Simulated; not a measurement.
# Bi4Pb2CdS9, PBE: a self-consistent calculation at fixed positions

Program: an electronic-structure code (development build), plane waves with its own PAW datasets. The cell is strained, with displaced atoms. It was generated, and needn't be a real material.

## Input

Lengths are in Å, energies in eV and positions fractional. Keys for the starting density, mixing and convergence are left out.

```yaml
crystal:
  lattice:
    - [-0.01233, 4.108558, -0.048459]
    - [6.513945, -2.0745, 0.072064]
    - [2.460809, 0.172354, -14.988949]
  atoms:
    - { symbol: Bi, position: [0.742935, 0.491405, 0.880563] }
    - { symbol: Bi, position: [0.232923, 0.509897, 0.126027] }
    - { symbol: Bi, position: [0.322402, 0.703847, 0.575932] }
    - { symbol: Bi, position: [0.634193, 0.283115, 0.421758] }
    - { symbol: Pb, position: [0.02288, 0.069596, 0.68738] }
    - { symbol: Pb, position: [0.971179, 0.945246, 0.311883] }
    - { symbol: Cd, position: [0.033434, 0.978227, 0.012895] }
    - { symbol: S, position: [0.651563, 0.288971, 0.028513] }
    - { symbol: S, position: [0.368163, 0.717466, 0.979871] }
    - { symbol: S, position: [0.121152, 0.253459, 0.833915] }
    - { symbol: S, position: [0.902243, 0.755951, 0.150545] }
    - { symbol: S, position: [0.978602, 0.979712, 0.497036] }
    - { symbol: S, position: [0.719095, 0.384895, 0.610165] }
    - { symbol: S, position: [0.279493, 0.631026, 0.379385] }
    - { symbol: S, position: [0.408668, 0.816182, 0.73334] }
    - { symbol: S, position: [0.622579, 0.206432, 0.272919] }
kpoints:
  mp_grid: { grid: [5, 3, 2], shift: [0.5, 0.5, 0.0] }
magnetization:
  spin_polarized: false
scf:
  occupations: { method: fermi_dirac }
  lower_state_search: "off"
hamiltonian:
  pseudopotentials: { kind: paw }
  xc: pbe
basis:
  ecutwfc: 420
```

## Result

- Free energy: -89776.1623 eV per cell, -5611.0101 eV per atom (its zero depends on the PAW datasets)
- Energy extrapolated to zero smearing: -89776.1593 eV per cell
- Valence electrons: 162
- k-points at the start of the run: 16
- Spin: not polarised

Electrons near each atom are the smooth valence density's integral over a sphere (radii in Å: Bi 1.40, Pb 1.40, Cd 1.40, S 1.32). The spheres may overlap, only waves up to 11 Å⁻¹ are summed, and the values aren't ionic charges.

| Atom | Electrons |
|---|---|
| Bi 1 | 12.71 |
| Bi 2 | 12.77 |
| Bi 3 | 12.64 |
| Bi 4 | 12.71 |
| Pb 5 | 12.00 |
| Pb 6 | 11.98 |
| Cd 7 | 18.68 |
| S 8 | 5.35 |
| S 9 | 5.39 |
| S 10 | 5.26 |
| S 11 | 5.43 |
| S 12 | 5.28 |
| S 13 | 5.21 |
| S 14 | 5.17 |
| S 15 | 5.34 |
| S 16 | 5.45 |

Long-wave Fourier components of the smooth valence density, as its integral over the cell times exp(-iG·r), in electrons:

| h k l | d, Å | Re | Im |
|---|---|---|---|
| 0 0 1 | 15.004 | 6.14 | -2.56 |
| 0 0 2 | 7.502 | 18.5 | -3.11 |
| 0 1 0 | 6.429 | 7.22 | 2.11 |
| 0 1 1 | 6.272 | -4.60 | 1.47 |
| 0 1 -1 | 5.604 | -5.08 | 4.37 |
| 0 1 2 | 5.305 | 13.1 | 2.89 |
| 0 0 3 | 5.001 | 21.5 | -4.94 |
| 0 1 -2 | 4.546 | -16.7 | 5.58 |
| 0 1 3 | 4.282 | 27.1 | -5.50 |
| 1 -1 0 | 3.924 | 11.2 | -5.54 |
| 1 0 0 | 3.902 | 20.7 | -3.41 |
| 1 0 1 | 3.842 | 15.6 | -3.97 |
| 1 -1 -1 | 3.819 | 18.9 | -4.72 |
| 1 -1 1 | 3.774 | 13.0 | -4.85 |

This state isn't known to be the ground state.
